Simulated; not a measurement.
# Se2, RPBE: a self-consistent calculation at fixed positions

Program: an electronic-structure code (development build), plane waves with its own PAW datasets. The system is an isolated atom, molecule or cluster in a periodic box.

## Input

Lengths are in Å, energies in eV and positions fractional. Keys for the starting density, mixing and convergence are left out.

```yaml
crystal:
  lattice:
    - [12.396943, 0.0, 0.0]
    - [0.0, 11.178544, 0.0]
    - [0.0, 0.0, 12.968678]
  atoms:
    - { symbol: Se, position: [0.617326, 0.696508, 0.859547] }
    - { symbol: Se, position: [0.504, 0.640507, 0.720336] }
kpoints:
  mp_grid: { grid: [1, 1, 1], shift: [0.0, 0.0, 0.0] }
magnetization:
  spin_polarized: false
scf:
  occupations: { method: fermi_dirac }
  lower_state_search: "off"
hamiltonian:
  pseudopotentials: { kind: paw }
  xc: rpbe
basis:
  ecutwfc: 420
```

## Result

- Free energy: -10949.0115 eV per cell, -5474.5058 eV per atom (its zero depends on the PAW datasets)
- Energy extrapolated to zero smearing: -10948.8729 eV per cell
- Valence electrons: 32
- k-points at the start of the run: 1
- Spin: not polarised

Electrons near each atom are the smooth valence density's integral over a sphere (radii in Å: Se 1.40). The spheres may overlap, only waves up to 11 Å⁻¹ are summed, and the values aren't ionic charges.

| Atom | Electrons |
|---|---|
| Se 1 | 14.69 |
| Se 2 | 14.69 |

Long-wave Fourier components of the smooth valence density, as its integral over the cell times exp(-iG·r), in electrons:

| h k l | d, Å | Re | Im |
|---|---|---|---|
| 0 0 1 | 12.969 | 7.02 | 27.4 |
| 1 0 0 | 12.397 | -27.1 | 10.8 |
| 0 1 0 | 11.178 | -14.9 | 26.5 |
| 1 0 1 | 8.961 | -12.6 | -17.2 |
| 1 0 -1 | 8.961 | 3.92 | 29.9 |
| 0 1 1 | 8.467 | -23.9 | -6.38 |
| 0 1 -1 | 8.467 | 21.0 | 20.1 |
| 1 1 0 | 8.302 | 3.39 | -25.7 |
| 1 -1 0 | 8.302 | 23.0 | 18.5 |
| 1 1 1 | 6.992 | 16.6 | -2.00 |
| 1 1 -1 | 6.992 | -27.1 | -10.9 |
| 1 -1 1 | 6.992 | -9.92 | 21.8 |
| 1 -1 -1 | 6.992 | 22.7 | -17.0 |
| 0 0 2 | 6.484 | -16.4 | 8.98 |

This state isn't known to be the ground state.
